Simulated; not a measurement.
# Tl2Cl8Cs2, r2SCAN: a self-consistent calculation at fixed positions

Program: an electronic-structure code (development build), plane waves with its own PAW datasets. The cell is a known structure type with other elements put in, then strained and with its atoms displaced. It was generated, and needn't be a real material.

## Input

Lengths are in Å, energies in eV and positions fractional. Keys for the starting density, mixing and convergence are left out.

```yaml
crystal:
  lattice:
    - [0.089713, 7.06441, 0.209237]
    - [6.754594, 0.089713, 0.065378]
    - [3.349457, 3.344402, -7.924687]
  atoms:
    - { symbol: Tl, position: [0.394398, 0.130071, 0.742005] }
    - { symbol: Tl, position: [0.633151, 0.889672, 0.247724] }
    - { symbol: Cl, position: [0.718405, 0.365855, 0.585288] }
    - { symbol: Cl, position: [0.867944, 0.712481, 0.069396] }
    - { symbol: Cl, position: [0.205874, 0.05177, 0.578774] }
    - { symbol: Cl, position: [0.546552, 0.22419, 0.070493] }
    - { symbol: Cl, position: [0.309699, 0.6414, 0.419557] }
    - { symbol: Cl, position: [0.111046, 0.284084, 0.922825] }
    - { symbol: Cl, position: [0.808907, 0.929292, 0.404702] }
    - { symbol: Cl, position: [0.442288, 0.773359, 0.939385] }
    - { symbol: Cs, position: [0.858406, 0.627531, 0.747624] }
    - { symbol: Cs, position: [0.152848, 0.38814, 0.238006] }
kpoints:
  mp_grid: { grid: [3, 3, 3], shift: [0.5, 0.5, 0.5] }
magnetization:
  spin_polarized: false
scf:
  occupations: { method: fermi_dirac, width: 0.1318 }
hamiltonian:
  pseudopotentials: { kind: paw }
  xc: r2scan
basis:
  ecutwfc: 500
```

## Result

- Free energy: -42972.7800 eV per cell, -3581.0650 eV per atom (its zero depends on the PAW datasets)
- Energy extrapolated to zero smearing: -42972.7798 eV per cell
- Valence electrons: 100
- k-points at the start of the run: 14
- Spin: not polarised

Electrons near each atom are the smooth valence density's integral over a sphere (radii in Å: Tl 1.40, Cl 1.28, Cs 1.40). The spheres may overlap, only waves up to 11 Å⁻¹ are summed, and the values aren't ionic charges.

| Atom | Electrons |
|---|---|
| Tl 1 | 11.13 |
| Tl 2 | 11.28 |
| Cl 3 | 6.19 |
| Cl 4 | 6.20 |
| Cl 5 | 6.18 |
| Cl 6 | 6.22 |
| Cl 7 | 6.19 |
| Cl 8 | 6.17 |
| Cl 9 | 6.28 |
| Cl 10 | 6.19 |
| Cs 11 | 6.73 |
| Cs 12 | 6.73 |

Long-wave Fourier components of the smooth valence density, as its integral over the cell times exp(-iG·r), in electrons:

| h k l | d, Å | Re | Im |
|---|---|---|---|
| 0 0 1 | 8.051 | 1.29 | -0.48 |
| 1 0 0 | 6.603 | -9.96 | 1.33 |
| 1 0 1 | 6.327 | 6.98 | 0.48 |
| 0 1 0 | 6.266 | 8.35 | 0.38 |
| 0 1 1 | 6.188 | 8.99 | -1.42 |
| 1 1 1 | 4.940 | 2.22 | 0.68 |
| 1 -1 0 | 4.817 | 1.58 | -0.12 |
| 1 0 -1 | 4.396 | -10.8 | 0.48 |
| 1 1 0 | 4.315 | -26.0 | 1.88 |
| 0 1 -1 | 4.238 | -14.8 | 0.76 |
| 1 -1 -1 | 4.184 | -28.5 | 2.95 |
| 0 1 2 | 4.166 | -15.2 | 1.60 |
| 1 0 2 | 4.157 | 11.6 | -0.64 |
| 1 1 2 | 4.114 | 26.9 | -2.84 |

This state isn't known to be the ground state.
